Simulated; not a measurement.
# NiCr2S4, a composed functional: a self-consistent calculation at fixed positions

Program: an electronic-structure code (development build), plane waves with its own PAW datasets. The cell matches entry 1008079 of the Crystallography Open Database, at 0.997 times its volume per atom.

## Input

Lengths are in Å, energies in eV and positions fractional. Keys for the starting density, mixing and convergence are left out.

```yaml
crystal:
  lattice:
    - [0.0, 3.416587, 0.0]
    - [5.934072, 0.0, 0.0]
    - [-2.865068, 1.708293, -5.563502]
  atoms:
    - { symbol: Ni, position: [0.5, 0.5, 0.0] }
    - { symbol: Cr, position: [0.242, 0.7673, 0.516] }
    - { symbol: Cr, position: [0.758, 0.2327, 0.484] }
    - { symbol: S, position: [0.87, 0.478, 0.26] }
    - { symbol: S, position: [0.13, 0.522, 0.74] }
    - { symbol: S, position: [0.381, 0.942, 0.238] }
    - { symbol: S, position: [0.619, 0.058, 0.762] }
kpoints:
  mp_grid: { grid: [6, 4, 3], shift: [0.0, 0.0, 0.0] }
magnetization:
  spin_polarized: false
scf:
  occupations: { method: gaussian, width: 0.1135 }
  lower_state_search: "off"
hamiltonian:
  pseudopotentials: { kind: paw }
  xc: { exchange: r2scan, correlation: pbe }
basis:
  ecutwfc: 500
```

## Result

- Free energy: -16235.3599 eV per cell, -2319.3371 eV per atom (its zero depends on the PAW datasets)
- Energy extrapolated to zero smearing: -16235.3255 eV per cell
- Valence electrons: 70
- k-points at the start of the run: 38
- Spin: not polarised

Electrons near each atom are the smooth valence density's integral over a sphere (radii in Å: Ni 1.38, Cr 1.40, S 1.32). The spheres may overlap, only waves up to 11 Å⁻¹ are summed, and the values aren't ionic charges.

| Atom | Electrons |
|---|---|
| Ni 1 | 17.71 |
| Cr 2 | 13.39 |
| Cr 3 | 13.39 |
| S 4 | 5.48 |
| S 5 | 5.48 |
| S 6 | 5.43 |
| S 7 | 5.43 |

Long-wave Fourier components of the smooth valence density, as its integral over the cell times exp(-iG·r), in electrons:

| h k l | d, Å | Re | Im |
|---|---|---|---|
| 0 0 1 | 5.564 | -7.70 | 0.00 |
| 0 1 0 | 5.276 | -14.0 | 0.00 |
| 0 1 -1 | 5.196 | -17.1 | 0.00 |
| 1 0 0 | 3.266 | -13.4 | 0.00 |
| 1 0 1 | 3.266 | -13.4 | 0.00 |
| 0 1 1 | 3.171 | -15.9 | 0.00 |
| 0 1 -2 | 3.119 | -15.6 | 0.00 |
| 0 2 -1 | 2.966 | 27.0 | 0.00 |
| 1 1 0 | 2.961 | 26.8 | 0.00 |
| 1 -1 1 | 2.961 | 26.8 | 0.00 |
| 0 0 2 | 2.782 | 21.4 | 0.00 |
| 0 2 0 | 2.638 | 3.04 | 0.00 |
| 1 1 1 | 2.624 | -10.8 | 0.00 |
| 1 -1 0 | 2.624 | -10.8 | 0.00 |

This state isn't known to be the ground state.
